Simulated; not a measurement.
# GeCr, PBE: a self-consistent calculation at fixed positions

Program: an electronic-structure code (development build), plane waves with its own PAW datasets. The system is an isolated atom, molecule or cluster in a periodic box.

## Input

Lengths are in Å, energies in eV and positions fractional. Keys for the starting density, mixing and convergence are left out.

```yaml
crystal:
  lattice:
    - [7.492171, 0.0, 0.0]
    - [0.0, 10.800549, 0.0]
    - [0.0, 0.0, 8.051347]
  atoms:
    - { symbol: Ge, position: [0.50492576, 0.645563451, 0.542117258], spin: 2.0 }
    - { symbol: Cr, position: [0.49507424, 0.354436549, 0.457882742], spin: -6.0 }
kpoints:
  mp_grid: { grid: [1, 1, 1], shift: [0.0, 0.0, 0.0] }
magnetization:
  spin_polarized: true
scf:
  occupations: { method: fermi_dirac }
hamiltonian:
  pseudopotentials: { kind: paw }
  xc: pbe
basis:
  ecutwfc: 420
```

## Result

- Free energy: -7666.0249 eV per cell, -3833.0125 eV per atom (its zero depends on the PAW datasets)
- Energy extrapolated to zero smearing: -7665.9292 eV per cell
- Valence electrons: 28
- k-points at the start of the run: 1
- Spin: collinear
- Total spin moment of the cell: about -3.8 μB

Electrons near each atom are the smooth valence density's integral over a sphere (radii in Å: Ge 1.40, Cr 1.40). The spheres may overlap, only waves up to 11 Å⁻¹ are summed, and the values aren't ionic charges. The spin moments are the program's own, from other spheres that don't overlap.

| Atom | Electrons | Spin moment, μB |
|---|---|---|
| Ge 1 | 12.35 | 0.84 |
| Cr 2 | 12.71 | -4.60 |

Long-wave Fourier components of the smooth valence density, as its integral over the cell times exp(-iG·r), in electrons:

| h k l | d, Å | Re | Im |
|---|---|---|---|
| 0 1 0 | 10.800 | -16.5 | 0.10 |
| 0 0 1 | 8.051 | -25.2 | 0.05 |
| 1 0 0 | 7.492 | -25.9 | 0.01 |
| 0 1 1 | 6.455 | 9.71 | -0.08 |
| 0 1 -1 | 6.455 | 20.1 | -0.09 |
| 1 1 0 | 6.156 | 14.7 | -0.11 |
| 1 -1 0 | 6.156 | 15.9 | 0.11 |
| 1 0 1 | 5.485 | 23.3 | -0.05 |
| 1 0 -1 | 5.485 | 23.7 | 0.04 |
| 0 2 0 | 5.400 | -5.99 | 0.05 |
| 1 1 1 | 4.890 | -8.39 | 0.09 |
| 1 1 -1 | 4.890 | -18.3 | 0.09 |
| 1 -1 1 | 4.890 | -19.2 | -0.09 |
| 1 -1 -1 | 4.890 | -9.73 | -0.10 |

This state isn't known to be the ground state.
